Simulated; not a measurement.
# In, r2SCAN: a self-consistent calculation at fixed positions

Program: an electronic-structure code (development build), plane waves with its own PAW datasets. The cell matches entry 9012378 of the Crystallography Open Database, at 1.044 times its volume per atom.

## Input

Lengths are in Å, energies in eV and positions fractional. Keys for the starting density, mixing and convergence are left out.

```yaml
crystal:
  lattice:
    - [-2.32894295, 2.32894295, 2.50211478]
    - [2.32894295, -2.32894295, 2.50211478]
    - [2.32894295, 2.32894295, -2.50211478]
  atoms:
    - { symbol: In, position: [0.0, 0.0, 0.0] }
kpoints:
  mp_grid: { grid: [5, 5, 6], shift: [0.0, 0.0, 0.0] }
magnetization:
  spin_polarized: false
scf:
  occupations: { method: tetrahedron }
  lower_state_search: "off"
hamiltonian:
  pseudopotentials: { kind: paw }
  xc: r2scan
basis:
  ecutwfc: 500
```

## Result

- Free energy: -5610.9826 eV per cell, -5610.9826 eV per atom (its zero depends on the PAW datasets)
- Valence electrons: 13
- k-points at the start of the run: 48
- Spin: not polarised

Electrons near each atom are the smooth valence density's integral over a sphere (radii in Å: In 1.40). The spheres may overlap, only waves up to 11 Å⁻¹ are summed, and the values aren't ionic charges.

| Atom | Electrons |
|---|---|
| In 1 | 11.19 |

Long-wave Fourier components of the smooth valence density, as its integral over the cell times exp(-iG·r), in electrons:

| h k l | d, Å | Re | Im |
|---|---|---|---|
| 0 1 0 | 3.409 | 8.30 | 0.00 |
| 0 1 -1 | 3.409 | 8.30 | 0.00 |
| 1 0 0 | 3.409 | 8.30 | 0.00 |
| 1 0 -1 | 3.409 | 8.30 | 0.00 |
| 0 0 1 | 3.294 | 8.09 | 0.00 |
| 1 -1 0 | 3.294 | 8.09 | 0.00 |
| 1 1 -1 | 2.502 | 6.34 | 0.00 |
| 1 -1 1 | 2.329 | 5.85 | 0.00 |
| 1 -1 -1 | 2.329 | 5.85 | 0.00 |
| 0 2 -1 | 1.992 | 4.78 | 0.00 |
| 1 1 0 | 1.992 | 4.78 | 0.00 |
| 1 1 -2 | 1.992 | 4.78 | 0.00 |
| 2 0 -1 | 1.992 | 4.78 | 0.00 |
| 0 1 1 | 1.923 | 4.53 | 0.00 |

This state isn't known to be the ground state.
